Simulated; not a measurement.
# N4H8MnCl2, r2SCAN +U: a self-consistent calculation at fixed positions

Program: an electronic-structure code (development build), plane waves with its own PAW datasets. The cell is strained, with displaced atoms. It was generated, and needn't be a real material.

## Input

Lengths are in Å, energies in eV and positions fractional. Keys for the starting density, mixing and convergence are left out.

```yaml
crystal:
  lattice:
    - [4.340009, 3.910443, 0.059813]
    - [4.371573, -3.946224, 0.039774]
    - [1.054593, -0.01486, -4.045405]
  atoms:
    - { symbol: "N", position: [0.246241, 0.83697, 0.626251] }
    - { symbol: "N", position: [0.145304, 0.762563, 0.407868] }
    - { symbol: "N", position: [0.75103, 0.135509, 0.383517] }
    - { symbol: "N", position: [0.854066, 0.250101, 0.636621] }
    - { symbol: H, position: [0.337361, 0.984543, 0.465033] }
    - { symbol: H, position: [0.02045, 0.667707, 0.522673] }
    - { symbol: H, position: [0.662294, 0.011419, 0.540785] }
    - { symbol: H, position: [0.995886, 0.326457, 0.482449] }
    - { symbol: Mn, position: [0.001903, 0.002678, 0.988787] }
    - { symbol: Cl, position: [0.269935, 0.309151, 0.004504] }
    - { symbol: Cl, position: [0.724267, 0.713282, 0.011408] }
    - { symbol: H, position: [0.378011, 0.729273, 0.691348] }
    - { symbol: H, position: [0.281005, 0.620703, 0.288634] }
    - { symbol: H, position: [0.638022, 0.282819, 0.289236] }
    - { symbol: H, position: [0.721669, 0.362131, 0.681495] }
kpoints:
  mp_grid: { grid: [3, 3, 5], shift: [0.5, 0.5, 0.0] }
magnetization:
  spin_polarized: false
scf:
  occupations: { method: fermi_dirac }
  lower_state_search: "off"
hamiltonian:
  pseudopotentials: { kind: paw }
  xc: r2scan
  hubbard:
    projectors: all-electron-ortho-atomic
    sites: [{ species: Mn, l: d, u_eff: 6.01 }]
basis:
  ecutwfc: 500
```

## Result

- Free energy: -7737.4301 eV per cell, -515.8287 eV per atom (its zero depends on the PAW datasets)
- Energy extrapolated to zero smearing: -7737.3611 eV per cell
- Valence electrons: 57
- k-points at the start of the run: 23
- Spin: not polarised

Electrons near each atom are the smooth valence density's integral over a sphere (radii in Å: N 1.02, H 0.66, Mn 1.40, Cl 1.28). The spheres may overlap, only waves up to 11 Å⁻¹ are summed, and the values aren't ionic charges.

| Atom | Electrons |
|---|---|
| N 1 | 5.70 |
| N 2 | 5.65 |
| N 3 | 5.28 |
| N 4 | 5.38 |
| H 5 | 0.81 |
| H 6 | 1.07 |
| H 7 | 0.98 |
| H 8 | 0.92 |
| Mn 9 | 14.30 |
| Cl 10 | 6.24 |
| Cl 11 | 6.25 |
| H 12 | 1.02 |
| H 13 | 0.70 |
| H 14 | 0.84 |
| H 15 | 1.04 |

Eigenvalues of the Hubbard occupation matrices (for one spin):

- Mn 9 3d: 0.11 0.13 0.53 0.99 0.99

Long-wave Fourier components of the smooth valence density, as its integral over the cell times exp(-iG·r), in electrons:

| h k l | d, Å | Re | Im |
|---|---|---|---|
| 0 1 0 | 5.774 | 14.9 | 0.44 |
| 1 0 0 | 5.736 | 16.6 | -0.20 |
| 1 1 0 | 4.227 | 17.5 | 0.49 |
| 0 0 1 | 4.057 | 6.49 | 1.33 |
| 1 -1 0 | 3.928 | 5.55 | 1.25 |
| 0 1 1 | 3.619 | 5.55 | -0.21 |
| 1 0 1 | 3.594 | 7.31 | 1.56 |
| 1 1 1 | 3.360 | 1.99 | 1.41 |
| 1 0 -1 | 3.088 | 5.12 | -1.05 |
| 0 1 -1 | 3.084 | 4.44 | -1.33 |
| 0 2 0 | 2.887 | -4.41 | 0.68 |
| 2 0 0 | 2.868 | -4.95 | -0.61 |
| 1 -1 -1 | 2.830 | 25.2 | 1.38 |
| 1 -1 1 | 2.815 | 24.9 | 0.14 |

This state isn't known to be the ground state.
